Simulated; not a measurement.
# Fe2In4S8, revPBE: a self-consistent calculation at fixed positions

Program: an electronic-structure code (development build), plane waves with its own PAW datasets. The cell is a slab in vacuum. It was generated, and needn't be a real material.

## Input

Lengths are in Å, energies in eV and positions fractional. Keys for the starting density, mixing and convergence are left out.

```yaml
crystal:
  lattice:
    - [7.529638, 0.0, 0.0]
    - [-3.808631, -12.519606, 0.0]
    - [0.0, 0.0, 14.959036]
  atoms:
    - { symbol: Fe, position: [0.243699, 0.68515, 0.155325] }
    - { symbol: Fe, position: [0.365987, 0.01706, 0.103492] }
    - { symbol: In, position: [0.674455, 0.57439, 0.023475] }
    - { symbol: In, position: [0.302145, 0.358935, 0.117652] }
    - { symbol: In, position: [0.787045, 0.342003, 0.122834] }
    - { symbol: In, position: [0.746817, 0.840493, 0.136713] }
    - { symbol: S, position: [0.479484, 0.233043, 0.072323] }
    - { symbol: S, position: [0.476771, 0.70246, 0.067449] }
    - { symbol: S, position: [0.638014, 0.990402, 0.17479] }
    - { symbol: S, position: [0.984728, 0.2237, 0.067179] }
    - { symbol: S, position: [0.099439, 0.976696, 0.189327] }
    - { symbol: S, position: [0.081994, 0.485306, 0.187178] }
    - { symbol: S, position: [0.614119, 0.48845, 0.176967] }
    - { symbol: S, position: [0.962232, 0.726289, 0.074651] }
kpoints:
  mp_grid: { grid: [3, 2, 1], shift: [0.5, 0.0, 0.0] }
magnetization:
  spin_polarized: false
scf:
  occupations: { method: fermi_dirac }
  lower_state_search: "off"
hamiltonian:
  pseudopotentials: { kind: paw }
  xc: revpbe
basis:
  ecutwfc: 420
```

## Result

- Free energy: -38615.3977 eV per cell, -2758.2427 eV per atom (its zero depends on the PAW datasets)
- Energy extrapolated to zero smearing: -38614.9951 eV per cell
- Valence electrons: 132
- k-points at the start of the run: 4
- Spin: not polarised

Electrons near each atom are the smooth valence density's integral over a sphere (radii in Å: Fe 1.40, In 1.40, S 1.32). The spheres may overlap, only waves up to 11 Å⁻¹ are summed, and the values aren't ionic charges.

| Atom | Electrons |
|---|---|
| Fe 1 | 15.20 |
| Fe 2 | 15.06 |
| In 3 | 11.39 |
| In 4 | 11.30 |
| In 5 | 11.34 |
| In 6 | 11.38 |
| S 7 | 5.26 |
| S 8 | 5.37 |
| S 9 | 5.17 |
| S 10 | 5.11 |
| S 11 | 5.06 |
| S 12 | 5.12 |
| S 13 | 5.21 |
| S 14 | 5.15 |

Long-wave Fourier components of the smooth valence density, as its integral over the cell times exp(-iG·r), in electrons:

| h k l | d, Å | Re | Im |
|---|---|---|---|
| 0 0 1 | 14.959 | 90.9 | -82.4 |
| 0 1 0 | 12.520 | -10.7 | 8.60 |
| 0 1 1 | 9.601 | -2.97 | 6.91 |
| 0 1 -1 | 9.601 | -14.9 | 1.61 |
| 0 0 2 | 7.479 | 8.76 | -98.4 |
| 1 -1 0 | 7.218 | -2.00 | -7.19 |
| 1 0 0 | 7.204 | -14.2 | -1.87 |
| 1 -1 1 | 6.500 | 2.55 | -0.95 |
| 1 -1 -1 | 6.500 | 2.01 | -16.2 |
| 1 0 1 | 6.490 | -20.1 | 7.03 |
| 1 0 -1 | 6.490 | -6.50 | -3.64 |
| 0 1 2 | 6.421 | -1.91 | -1.15 |
| 0 1 -2 | 6.421 | -9.63 | -5.62 |
| 0 2 0 | 6.260 | 0.67 | 4.90 |

This state isn't known to be the ground state.
